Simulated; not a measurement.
# Lu4Si4Au4, a composed functional: a self-consistent calculation at fixed positions

Program: an electronic-structure code (development build), plane waves with its own PAW datasets. The cell is strained, with displaced atoms. It was generated, and needn't be a real material.

## Input

Lengths are in Å, energies in eV and positions fractional. Keys for the starting density, mixing and convergence are left out.

```yaml
crystal:
  lattice:
    - [6.368277, 3.695553, 0.014445]
    - [-2.125773, 3.700774, -0.01045]
    - [2.142112, 3.689985, 7.087289]
  atoms:
    - { symbol: Lu, position: [0.967402, 0.995723, 0.020935] }
    - { symbol: Lu, position: [0.466581, 0.549968, 0.948551] }
    - { symbol: Lu, position: [0.237156, 0.219766, 0.519544] }
    - { symbol: Lu, position: [0.786574, 0.777141, 0.47728] }
    - { symbol: Si, position: [0.990243, 0.404733, 0.312641] }
    - { symbol: Si, position: [0.513897, 0.821151, 0.292623] }
    - { symbol: Si, position: [0.305772, 0.664597, 0.727532] }
    - { symbol: Si, position: [0.770281, 0.08769, 0.729896] }
    - { symbol: Au, position: [0.201984, 0.868074, 0.221291] }
    - { symbol: Au, position: [0.738327, 0.439143, 0.242622] }
    - { symbol: Au, position: [0.473769, 0.125623, 0.723877] }
    - { symbol: Au, position: [0.947295, 0.603754, 0.78809] }
kpoints:
  mp_grid: { grid: [3, 5, 3], shift: [0.0, 0.0, 0.5] }
magnetization:
  spin_polarized: false
scf:
  occupations: { method: fermi_dirac, width: 0.0357 }
  lower_state_search: "off"
hamiltonian:
  pseudopotentials: { kind: paw }
  xc: { exchange: r2scan, correlation: pbe }
basis:
  ecutwfc: 500
```

## Result

- Free energy: -114173.3207 eV per cell, -9514.4434 eV per atom (its zero depends on the PAW datasets)
- Energy extrapolated to zero smearing: -114173.3161 eV per cell
- Valence electrons: 192
- k-points at the start of the run: 23
- Spin: not polarised

Electrons near each atom are the smooth valence density's integral over a sphere (radii in Å: Lu 1.40, Si 1.40, Au 1.40). The spheres may overlap, only waves up to 11 Å⁻¹ are summed, and the values aren't ionic charges.

| Atom | Electrons |
|---|---|
| Lu 1 | 22.97 |
| Lu 2 | 23.02 |
| Lu 3 | 22.91 |
| Lu 4 | 23.20 |
| Si 5 | 4.24 |
| Si 6 | 3.53 |
| Si 7 | 3.86 |
| Si 8 | 3.82 |
| Au 9 | 18.20 |
| Au 10 | 18.39 |
| Au 11 | 18.42 |
| Au 12 | 18.11 |

Long-wave Fourier components of the smooth valence density, as the integral over the cell of the density times exp(-iG·r), in electrons:

| h k l | d, Å | Re | Im |
|---|---|---|---|
| 0 0 1 | 7.085 | 1.23 | 3.68 |
| 1 0 1 | 6.544 | 7.81 | -15.5 |
| 1 0 0 | 6.523 | 9.51 | 3.46 |
| 0 1 0 | 4.092 | 3.02 | 12.1 |
| 0 1 1 | 4.081 | 1.77 | 6.97 |
| 1 0 2 | 3.983 | -5.07 | -9.63 |
| 1 0 -1 | 3.969 | -4.94 | 13.5 |
| 1 1 1 | 3.700 | 42.4 | -34.1 |
| 1 -1 0 | 3.685 | 42.8 | -32.2 |
| 2 0 1 | 3.681 | 42.9 | 54.0 |
| 0 0 2 | 3.543 | 13.6 | 4.27 |
| 1 1 0 | 3.282 | -3.36 | -1.60 |
| 1 -1 1 | 3.278 | -9.50 | 8.92 |
| 1 1 2 | 3.276 | -0.04 | 7.91 |

This state isn't known to be the ground state.
